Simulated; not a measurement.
# Y2Ga2K2P8, a composed functional: a self-consistent calculation at fixed positions

Program: an electronic-structure code (development build), plane waves with its own PAW datasets. The cell is a known structure type with other elements put in, at an estimated volume. It was generated, and needn't be a real material.

## Input

Lengths are in Å, energies in eV and positions fractional. Keys for the starting density, mixing and convergence are left out.

```yaml
crystal:
  lattice:
    - [6.344171, 0.0, 0.0]
    - [0.0, 6.554393, 0.0]
    - [-2.636423, 0.0, 8.080468]
  atoms:
    - { symbol: "Y", position: [0.23042, 0.48217, 0.55148] }
    - { symbol: "Y", position: [0.76958, 0.98217, 0.44852] }
    - { symbol: Ga, position: [0.77893, 0.51702, 0.67611] }
    - { symbol: Ga, position: [0.22107, 0.01702, 0.32389] }
    - { symbol: K, position: [0.26569, 0.5009, 0.06317] }
    - { symbol: K, position: [0.73431, 0.0009, 0.93683] }
    - { symbol: P, position: [0.5771, 0.5186, 0.83662] }
    - { symbol: P, position: [0.4229, 0.0186, 0.16338] }
    - { symbol: P, position: [0.0282, 0.75584, 0.7201] }
    - { symbol: P, position: [0.9718, 0.25584, 0.2799] }
    - { symbol: P, position: [0.9861, 0.24658, 0.70269] }
    - { symbol: P, position: [0.0139, 0.74658, 0.29731] }
    - { symbol: P, position: [0.56673, 0.5804, 0.42636] }
    - { symbol: P, position: [0.43327, 0.0804, 0.57364] }
kpoints:
  mp_grid: { grid: [3, 3, 3], shift: [0.0, 0.5, 0.5] }
magnetization:
  spin_polarized: false
scf:
  occupations: { method: fermi_dirac }
  lower_state_search: "off"
hamiltonian:
  pseudopotentials: { kind: paw }
  xc: { exchange: rpw86, correlation: pbe }
basis:
  ecutwfc: 420
```

## Result

- Free energy: -24661.1306 eV per cell, -1761.5093 eV per atom (its zero depends on the PAW datasets)
- Energy extrapolated to zero smearing: -24660.9039 eV per cell
- Valence electrons: 106
- k-points at the start of the run: 10
- Spin: not polarised

Electrons near each atom are the smooth valence density's integral over a sphere (radii in Å: Y 1.40, Ga 1.40, K 1.40, P 1.39). The spheres may overlap, only waves up to 11 Å⁻¹ are summed, and the values aren't ionic charges.

| Atom | Electrons |
|---|---|
| Y 1 | 9.00 |
| Y 2 | 9.00 |
| Ga 3 | 12.99 |
| Ga 4 | 12.99 |
| K 5 | 7.86 |
| K 6 | 7.86 |
| P 7 | 4.44 |
| P 8 | 4.44 |
| P 9 | 4.46 |
| P 10 | 4.46 |
| P 11 | 4.49 |
| P 12 | 4.49 |
| P 13 | 4.46 |
| P 14 | 4.46 |

Long-wave Fourier components of the smooth valence density, as its integral over the cell times exp(-iG·r), in electrons:

| h k l | d, Å | Re | Im |
|---|---|---|---|
| 0 0 1 | 8.081 | -21.8 | 0.00 |
| 1 0 0 | 6.031 | 6.24 | 0.00 |
| 1 0 -1 | 5.766 | 15.3 | 0.00 |
| 0 1 1 | 5.090 | -0.86 | -22.4 |
| 0 1 -1 | 5.090 | 0.86 | 22.4 |
| 1 1 0 | 4.438 | -3.80 | 1.57 |
| 1 -1 0 | 4.438 | 3.80 | 1.57 |
| 1 1 -1 | 4.329 | 4.25 | 9.67 |
| 1 -1 -1 | 4.329 | -4.25 | 9.67 |
| 1 0 1 | 4.243 | -25.0 | 0.00 |
| 0 0 2 | 4.040 | -1.94 | 0.00 |
| 1 0 -2 | 3.975 | -7.44 | 0.00 |
| 1 1 1 | 3.562 | 1.84 | 5.97 |
| 1 -1 1 | 3.562 | -1.84 | 5.97 |

This state isn't known to be the ground state.
